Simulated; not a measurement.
# Se8Tl4Au2Si2, PBE: a self-consistent calculation at fixed positions

Program: an electronic-structure code (development build), plane waves with its own PAW datasets. The cell is a slab in vacuum. It was generated, and needn't be a real material.

## Input

Lengths are in Å, energies in eV and positions fractional. Keys for the starting density, mixing and convergence are left out.

```yaml
crystal:
  lattice:
    - [9.548207, 0.0, 0.0]
    - [-0.427315, 6.859738, 0.0]
    - [0.0, 0.0, 16.594802]
  atoms:
    - { symbol: Se, position: [0.232287, 0.904597, 0.151744] }
    - { symbol: Se, position: [0.783193, 0.137114, 0.365116] }
    - { symbol: Se, position: [0.776374, 0.124317, 0.162628] }
    - { symbol: Se, position: [0.239766, 0.898893, 0.380792] }
    - { symbol: Tl, position: [0.163436, 0.41409, 0.049338] }
    - { symbol: Tl, position: [0.849514, 0.595196, 0.26534] }
    - { symbol: Se, position: [0.503029, 0.293363, 0.054434] }
    - { symbol: Se, position: [0.481045, 0.712414, 0.261003] }
    - { symbol: Au, position: [0.001092, 0.000619, 0.15432] }
    - { symbol: Au, position: [0.006668, 0.013971, 0.371115] }
    - { symbol: Si, position: [0.743476, 0.287379, 0.049805] }
    - { symbol: Si, position: [0.27812, 0.736977, 0.262815] }
    - { symbol: Tl, position: [0.533596, 0.784428, 0.056209] }
    - { symbol: Tl, position: [0.460703, 0.227631, 0.261317] }
    - { symbol: Se, position: [0.835412, 0.564657, 0.04833] }
    - { symbol: Se, position: [0.159175, 0.45244, 0.265348] }
kpoints:
  mp_grid: { grid: [2, 3, 1], shift: [0.5, 0.5, 0.0] }
magnetization:
  spin_polarized: false
scf:
  occupations: { method: fermi_dirac }
  lower_state_search: "off"
hamiltonian:
  pseudopotentials: { kind: paw }
  xc: pbe
basis:
  ecutwfc: 420
```

## Result

- Free energy: -117100.5833 eV per cell, -7318.7865 eV per atom (its zero depends on the PAW datasets)
- Energy extrapolated to zero smearing: -117100.4154 eV per cell
- Valence electrons: 226
- k-points at the start of the run: 3
- Spin: not polarised

Electrons near each atom are the smooth valence density's integral over a sphere (radii in Å: Se 1.40, Tl 1.40, Au 1.40, Si 1.40). The spheres may overlap, only waves up to 11 Å⁻¹ are summed, and the values aren't ionic charges.

| Atom | Electrons |
|---|---|
| Se 1 | 15.24 |
| Se 2 | 14.88 |
| Se 3 | 15.17 |
| Se 4 | 15.08 |
| Tl 5 | 11.09 |
| Tl 6 | 11.11 |
| Se 7 | 14.97 |
| Se 8 | 15.30 |
| Au 9 | 17.94 |
| Au 10 | 17.86 |
| Si 11 | 3.81 |
| Si 12 | 4.41 |
| Tl 13 | 11.10 |
| Tl 14 | 11.10 |
| Se 15 | 15.16 |
| Se 16 | 15.03 |

Long-wave Fourier components of the smooth valence density, as its integral over the cell times exp(-iG·r), in electrons:

| h k l | d, Å | Re | Im |
|---|---|---|---|
| 0 0 1 | 16.595 | 45.3 | -158 |
| 1 0 0 | 9.530 | 19.0 | -3.44 |
| 0 0 2 | 8.297 | -30.8 | -21.7 |
| 1 0 1 | 8.264 | -22.1 | -6.72 |
| 1 0 -1 | 8.264 | -6.53 | 27.4 |
| 0 1 0 | 6.860 | 27.4 | -3.93 |
| 0 1 1 | 6.340 | -25.4 | -32.2 |
| 0 1 -1 | 6.340 | -26.7 | 22.2 |
| 1 0 2 | 6.258 | 0.49 | 22.2 |
| 1 0 -2 | 6.258 | -13.1 | 3.89 |
| 1 -1 0 | 5.739 | -3.25 | -1.02 |
| 0 0 3 | 5.532 | 30.8 | -31.1 |
| 1 -1 1 | 5.424 | 6.66 | -5.83 |
| 1 -1 -1 | 5.424 | -5.23 | -11.4 |

This state isn't known to be the ground state.
